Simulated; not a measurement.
# KSi3Se7, r2SCAN: a self-consistent calculation at fixed positions

Program: an electronic-structure code (development build), plane waves with its own PAW datasets. The cell is a known structure type with other elements put in, then strained and with its atoms displaced. It was generated, and needn't be a real material.

## Input

Lengths are in Å, energies in eV and positions fractional. Keys for the starting density, mixing and convergence are left out.

```yaml
crystal:
  lattice:
    - [-0.120035, 5.192744, 0.039005]
    - [5.523986, -2.693098, 4.172312]
    - [5.707051, 2.435634, -4.568457]
  atoms:
    - { symbol: K, position: [0.991676, 0.995423, 0.99773] }
    - { symbol: Si, position: [0.394948, 0.626079, 0.845926] }
    - { symbol: Si, position: [0.380879, 0.130495, 0.390465] }
    - { symbol: Si, position: [0.094441, 0.593716, 0.412216] }
    - { symbol: Se, position: [0.705178, 0.804704, 0.389406] }
    - { symbol: Se, position: [0.701533, 0.604191, 0.200122] }
    - { symbol: Se, position: [0.038572, 0.271984, 0.191134] }
    - { symbol: Se, position: [0.050476, 0.814241, 0.723845] }
    - { symbol: Se, position: [0.486373, 0.293051, 0.719185] }
    - { symbol: Se, position: [0.080718, 0.290216, 0.710581] }
    - { symbol: Se, position: [0.434181, 0.940229, 0.058592] }
kpoints:
  mp_grid: { grid: [4, 3, 3], shift: [0.0, 0.0, 0.0] }
magnetization:
  spin_polarized: false
scf:
  occupations: { method: fermi_dirac }
  lower_state_search: "off"
hamiltonian:
  pseudopotentials: { kind: paw }
  xc: r2scan
basis:
  ecutwfc: 500
```

## Result

- Free energy: -41799.6605 eV per cell, -3799.9691 eV per atom (its zero depends on the PAW datasets)
- Energy extrapolated to zero smearing: -41799.5398 eV per cell
- Valence electrons: 133
- k-points at the start of the run: 19
- Spin: not polarised

Electrons near each atom are the smooth valence density's integral over a sphere (radii in Å: K 1.40, Si 1.40, Se 1.40). The spheres may overlap, only waves up to 11 Å⁻¹ are summed, and the values aren't ionic charges.

| Atom | Electrons |
|---|---|
| K 1 | 8.40 |
| Si 2 | 2.58 |
| Si 3 | 2.57 |
| Si 4 | 2.60 |
| Se 5 | 15.09 |
| Se 6 | 15.06 |
| Se 7 | 14.81 |
| Se 8 | 14.85 |
| Se 9 | 15.21 |
| Se 10 | 15.21 |
| Se 11 | 14.92 |

Long-wave Fourier components of the smooth valence density, as its integral over the cell times exp(-iG·r), in electrons:

| h k l | d, Å | Re | Im |
|---|---|---|---|
| 0 0 1 | 7.146 | 8.21 | -0.15 |
| 0 1 0 | 6.681 | 8.42 | 0.57 |
| 0 1 1 | 5.601 | 29.2 | -0.79 |
| 1 -1 0 | 4.791 | 24.0 | 0.18 |
| 1 0 1 | 4.629 | 24.4 | 0.21 |
| 1 0 0 | 4.489 | 9.38 | 1.51 |
| 1 -1 1 | 4.440 | 9.57 | -2.99 |
| 0 1 -1 | 4.382 | -5.11 | -4.20 |
| 1 -1 -1 | 3.638 | -28.4 | 3.11 |
| 0 0 2 | 3.573 | -34.2 | -21.4 |
| 0 1 2 | 3.524 | 6.18 | 21.7 |
| 1 -2 0 | 3.486 | -29.2 | -3.56 |
| 1 0 2 | 3.473 | -28.4 | -5.46 |
| 1 1 1 | 3.382 | -27.6 | 4.49 |

This state isn't known to be the ground state.
